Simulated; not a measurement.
# Tl2NiF6Na, PBE: a self-consistent calculation at fixed positions

Program: an electronic-structure code (development build), plane waves with its own PAW datasets. The cell is a known structure type with other elements put in, then strained and with its atoms displaced. It was generated, and needn't be a real material.

## Input

Lengths are in Å, energies in eV and positions fractional. Keys for the starting density, mixing and convergence are left out.

```yaml
crystal:
  lattice:
    - [0.068981, 4.127502, 4.184714]
    - [4.19922, 0.072926, 4.180769]
    - [4.242638, 4.166976, 0.029508]
  atoms:
    - { symbol: Tl, position: [0.284864, 0.257547, 0.241739] }
    - { symbol: Tl, position: [0.73104, 0.727024, 0.758404] }
    - { symbol: Ni, position: [0.981645, 0.017872, 0.017412] }
    - { symbol: F, position: [0.785675, 0.200769, 0.247914] }
    - { symbol: F, position: [0.215664, 0.81068, 0.205834] }
    - { symbol: F, position: [0.231126, 0.779855, 0.743517] }
    - { symbol: F, position: [0.790832, 0.231678, 0.750134] }
    - { symbol: F, position: [0.22615, 0.194129, 0.799695] }
    - { symbol: F, position: [0.797769, 0.754027, 0.258874] }
    - { symbol: Na, position: [0.47366, 0.530558, 0.462962] }
kpoints:
  mp_grid: { grid: [4, 4, 4], shift: [0.0, 0.5, 0.0] }
magnetization:
  spin_polarized: false
scf:
  occupations: { method: fermi_dirac }
  lower_state_search: "off"
hamiltonian:
  pseudopotentials: { kind: paw }
  xc: pbe
basis:
  ecutwfc: 420
```

## Result

- Free energy: -35066.0969 eV per cell, -3506.6097 eV per atom (its zero depends on the PAW datasets)
- Energy extrapolated to zero smearing: -35066.0044 eV per cell
- Valence electrons: 95
- k-points at the start of the run: 32
- Spin: not polarised

Electrons near each atom are the smooth valence density's integral over a sphere (radii in Å: Tl 1.40, Ni 1.38, F 0.96, Na 1.40). The spheres may overlap, only waves up to 11 Å⁻¹ are summed, and the values aren't ionic charges.

| Atom | Electrons |
|---|---|
| Tl 1 | 11.14 |
| Tl 2 | 11.14 |
| Ni 3 | 19.28 |
| F 4 | 6.76 |
| F 5 | 6.76 |
| F 6 | 6.66 |
| F 7 | 6.67 |
| F 8 | 6.73 |
| F 9 | 6.69 |
| Na 10 | 8.44 |

Long-wave Fourier components of the smooth valence density, as its integral over the cell times exp(-iG·r), in electrons:

| h k l | d, Å | Re | Im |
|---|---|---|---|
| 1 1 1 | 4.863 | 18.2 | -3.49 |
| 0 0 1 | 4.818 | 12.3 | -3.45 |
| 1 0 0 | 4.757 | 12.7 | 0.29 |
| 0 1 0 | 4.750 | 14.7 | -0.15 |
| 0 1 1 | 4.185 | 16.7 | -5.14 |
| 1 1 0 | 4.168 | 18.4 | -2.91 |
| 1 0 1 | 4.110 | 16.7 | -0.93 |
| 1 1 2 | 2.973 | 21.5 | -5.06 |
| 1 2 1 | 2.962 | 23.2 | -5.45 |
| 1 0 -1 | 2.945 | 22.5 | -0.10 |
| 2 1 1 | 2.938 | 23.3 | 3.61 |
| 0 1 -1 | 2.915 | 23.6 | -2.56 |
| 1 -1 0 | 2.893 | 23.3 | 1.46 |
| 1 2 2 | 2.544 | 3.37 | -6.36 |

This state isn't known to be the ground state.
